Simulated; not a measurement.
# YBaFe2O5, a composed functional: a self-consistent calculation at fixed positions

Program: an electronic-structure code (development build), plane waves with its own PAW datasets. The cell is strained, with displaced atoms. It was generated, and needn't be a real material.

## Input

Lengths are in Å, energies in eV and positions fractional. Keys for the starting density, mixing and convergence are left out.

```yaml
crystal:
  lattice:
    - [3.972943, -0.02399, -0.01777]
    - [-0.023901, 3.956763, 0.022973]
    - [-0.034205, 0.044386, 7.648932]
  atoms:
    - { symbol: "Y", position: [0.011076, 0.993685, 0.492484] }
    - { symbol: Ba, position: [0.001366, 0.995546, 0.996024] }
    - { symbol: Fe, position: [0.517707, 0.502874, 0.250682] }
    - { symbol: Fe, position: [0.507176, 0.523878, 0.745027] }
    - { symbol: O, position: [0.520861, 0.51349, 0.99085] }
    - { symbol: O, position: [0.50959, 0.00564, 0.309961] }
    - { symbol: O, position: [0.50493, 0.996437, 0.682557] }
    - { symbol: O, position: [0.033828, 0.491951, 0.311764] }
    - { symbol: O, position: [0.987352, 0.508527, 0.694667] }
kpoints:
  mp_grid: { grid: [5, 5, 3], shift: [0.5, 0.0, 0.0] }
magnetization:
  spin_polarized: false
scf:
  occupations: { method: cold, width: 0.01 }
  lower_state_search: "off"
hamiltonian:
  pseudopotentials: { kind: paw }
  xc: { exchange: r2scan, correlation: pbe }
basis:
  ecutwfc: 500
```

## Result

- Free energy: -21642.9047 eV per cell, -2404.7672 eV per atom (its zero depends on the PAW datasets)
- Energy extrapolated to zero smearing: -21642.9044 eV per cell
- Valence electrons: 83
- k-points at the start of the run: 38
- Spin: not polarised

Electrons near each atom are the smooth valence density's integral over a sphere (radii in Å: Y 1.40, Ba 1.40, Fe 1.40, O 0.95). The spheres may overlap, only waves up to 11 Å⁻¹ are summed, and the values aren't ionic charges.

| Atom | Electrons |
|---|---|
| Y 1 | 8.75 |
| Ba 2 | 7.36 |
| Fe 3 | 15.89 |
| Fe 4 | 16.13 |
| O 5 | 5.72 |
| O 6 | 5.71 |
| O 7 | 5.70 |
| O 8 | 5.71 |
| O 9 | 5.70 |

Long-wave Fourier components of the smooth valence density, as the integral over the cell of the density times exp(-iG·r), in electrons:

| h k l | d, Å | Re | Im |
|---|---|---|---|
| 0 0 1 | 7.648 | -4.66 | 0.06 |
| 1 0 0 | 3.973 | -18.9 | 1.96 |
| 0 1 0 | 3.956 | -18.7 | 2.96 |
| 0 0 2 | 3.824 | -23.7 | 0.74 |
| 1 0 -1 | 3.538 | -5.50 | 1.36 |
| 0 1 1 | 3.531 | -9.02 | -0.21 |
| 1 0 1 | 3.513 | -6.40 | 0.87 |
| 0 1 -1 | 3.498 | -4.26 | 0.75 |
| 1 -1 0 | 2.820 | 16.6 | 0.19 |
| 1 1 0 | 2.787 | 16.1 | -3.48 |
| 1 0 -2 | 2.767 | 24.0 | -2.56 |
| 0 1 2 | 2.766 | 25.8 | -1.02 |
| 1 0 2 | 2.743 | 25.3 | -0.21 |
| 0 1 -2 | 2.734 | 24.6 | -1.30 |

This state isn't known to be the ground state. Spin polarisation was switched off, and a magnetic state may lie much lower.
